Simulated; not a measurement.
# Cr4Cu2O8, r2SCAN: a self-consistent calculation at fixed positions

Program: an electronic-structure code (development build), plane waves with its own PAW datasets. The cell is disordered. It was generated, and needn't be a real material.

## Input

Lengths are in Å, energies in eV and positions fractional. Keys for the starting density, mixing and convergence are left out.

```yaml
crystal:
  lattice:
    - [4.986876, 0.562274, 0.268103]
    - [-0.613012, 5.813423, 0.197735]
    - [1.594599, 0.276901, 5.324195]
  atoms:
    - { symbol: Cr, position: [0.014143, 0.256059, 0.064613] }
    - { symbol: Cr, position: [0.502115, 0.910422, 0.516726] }
    - { symbol: Cr, position: [0.273668, 0.484602, 0.613667] }
    - { symbol: Cr, position: [0.759758, 0.842051, 0.906769] }
    - { symbol: Cu, position: [0.742246, 0.267623, 0.639509] }
    - { symbol: Cu, position: [0.947615, 0.63071, 0.34143] }
    - { symbol: O, position: [0.510733, 0.516555, 0.912167] }
    - { symbol: O, position: [0.67188, 0.50937, 0.14563] }
    - { symbol: O, position: [0.339953, 0.988271, 0.929397] }
    - { symbol: O, position: [0.191159, 0.717426, 0.937761] }
    - { symbol: O, position: [0.331356, 0.396488, 0.217578] }
    - { symbol: O, position: [0.963172, 0.998012, 0.381784] }
    - { symbol: O, position: [0.363943, 0.099077, 0.207428] }
    - { symbol: O, position: [0.39678, 0.700208, 0.239949] }
kpoints:
  mp_grid: { grid: [4, 3, 4], shift: [0.5, 0.5, 0.5] }
magnetization:
  spin_polarized: false
scf:
  occupations: { method: fermi_dirac, width: 0.0224 }
  lower_state_search: "off"
hamiltonian:
  pseudopotentials: { kind: paw }
  xc: r2scan
basis:
  ecutwfc: 500
```

## Result

- Free energy: -31305.1859 eV per cell, -2236.0847 eV per atom (its zero depends on the PAW datasets)
- Energy extrapolated to zero smearing: -31305.1745 eV per cell
- Valence electrons: 142
- k-points at the start of the run: 24
- Spin: not polarised

Electrons near each atom are the smooth valence density's integral over a sphere (radii in Å: Cr 1.40, Cu 1.40, O 0.95). The spheres may overlap, only waves up to 11 Å⁻¹ are summed, and the values aren't ionic charges.

| Atom | Electrons |
|---|---|
| Cr 1 | 13.05 |
| Cr 2 | 13.02 |
| Cr 3 | 13.06 |
| Cr 4 | 12.90 |
| Cu 5 | 18.38 |
| Cu 6 | 18.57 |
| O 7 | 5.51 |
| O 8 | 5.57 |
| O 9 | 5.50 |
| O 10 | 5.49 |
| O 11 | 5.54 |
| O 12 | 5.51 |
| O 13 | 5.45 |
| O 14 | 5.59 |

Long-wave Fourier components of the smooth valence density, as its integral over the cell times exp(-iG·r), in electrons:

| h k l | d, Å | Re | Im |
|---|---|---|---|
| 0 1 0 | 5.841 | -12.1 | 4.25 |
| 0 0 1 | 5.224 | -3.79 | -6.74 |
| 1 0 0 | 4.724 | 0.48 | 6.69 |
| 1 0 1 | 4.311 | -7.46 | -20.0 |
| 0 1 1 | 3.998 | 13.6 | 7.01 |
| 0 1 -1 | 3.797 | -6.60 | -5.25 |
| 1 -1 0 | 3.690 | -11.8 | 8.71 |
| 1 1 0 | 3.657 | -4.33 | 2.47 |
| 1 1 1 | 3.527 | -7.09 | 3.19 |
| 1 -1 1 | 3.413 | 8.57 | -6.69 |
| 1 0 -1 | 3.028 | 11.7 | 7.95 |
| 0 2 0 | 2.921 | -3.01 | 2.99 |
| 1 -1 -1 | 2.728 | 33.7 | 9.83 |
| 1 0 2 | 2.711 | -4.80 | 14.2 |

This state isn't known to be the ground state.
